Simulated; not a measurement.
# K4P6, PBE: a self-consistent calculation at fixed positions

Program: an electronic-structure code (development build), plane waves with its own PAW datasets. The cell is a known structure type with other elements put in, at an estimated volume. It was generated, and needn't be a real material.

## Input

Lengths are in Å, energies in eV and positions fractional. Keys for the starting density, mixing and convergence are left out.

```yaml
crystal:
  lattice:
    - [-4.63864, 0.0, 4.335042]
    - [4.63864, 0.0, 4.335042]
    - [0.0, 7.03855, 4.335042]
  atoms:
    - { symbol: K, position: [0.718, 0.282, 0.0] }
    - { symbol: K, position: [0.282, 0.718, 0.0] }
    - { symbol: K, position: [0.75, 0.25, 0.5] }
    - { symbol: K, position: [0.25, 0.75, 0.5] }
    - { symbol: P, position: [0.1333, 0.1333, 0.147] }
    - { symbol: P, position: [0.2803, 0.2803, 0.853] }
    - { symbol: P, position: [0.8667, 0.8667, 0.853] }
    - { symbol: P, position: [0.7197, 0.7197, 0.147] }
    - { symbol: P, position: [0.8519, 0.8519, 0.2962] }
    - { symbol: P, position: [0.1481, 0.1481, 0.7038] }
kpoints:
  mp_grid: { grid: [3, 3, 3], shift: [0.0, 0.0, 0.5] }
magnetization:
  spin_polarized: false
scf:
  occupations: { method: fermi_dirac, width: 0.1119 }
  lower_state_search: "off"
hamiltonian:
  pseudopotentials: { kind: paw }
  xc: pbe
basis:
  ecutwfc: 420
```

## Result

- Free energy: -10689.4165 eV per cell, -1068.9416 eV per atom (its zero depends on the PAW datasets)
- Energy extrapolated to zero smearing: -10689.4150 eV per cell
- Valence electrons: 66
- k-points at the start of the run: 8
- Spin: not polarised

Electrons near each atom are the smooth valence density's integral over a sphere (radii in Å: K 1.40, P 1.39). The spheres may overlap, only waves up to 11 Å⁻¹ are summed, and the values aren't ionic charges.

| Atom | Electrons |
|---|---|
| K 1 | 7.85 |
| K 2 | 7.85 |
| K 3 | 7.83 |
| K 4 | 7.83 |
| P 5 | 4.93 |
| P 6 | 4.93 |
| P 7 | 4.93 |
| P 8 | 4.93 |
| P 9 | 4.91 |
| P 10 | 4.91 |

Long-wave Fourier components of the smooth valence density, as its integral over the cell times exp(-iG·r), in electrons:

| h k l | d, Å | Re | Im |
|---|---|---|---|
| 0 0 1 | 7.039 | 7.78 | 0.00 |
| 0 1 0 | 5.777 | 5.37 | 0.00 |
| 0 1 1 | 5.777 | 5.37 | 0.00 |
| 1 0 0 | 5.777 | 5.37 | 0.00 |
| 1 0 1 | 5.777 | 5.37 | 0.00 |
| 1 -1 0 | 4.639 | -6.04 | 0.00 |
| 1 1 1 | 4.335 | -4.66 | 0.00 |
| 1 -1 1 | 3.873 | 5.80 | 0.00 |
| 1 -1 -1 | 3.873 | 5.80 | 0.00 |
| 0 1 2 | 3.771 | -6.89 | 0.00 |
| 0 1 -1 | 3.771 | -6.89 | 0.00 |
| 1 0 2 | 3.771 | -6.89 | 0.00 |
| 1 0 -1 | 3.771 | -6.89 | 0.00 |
| 1 1 0 | 3.691 | 16.5 | 0.00 |

This state isn't known to be the ground state.
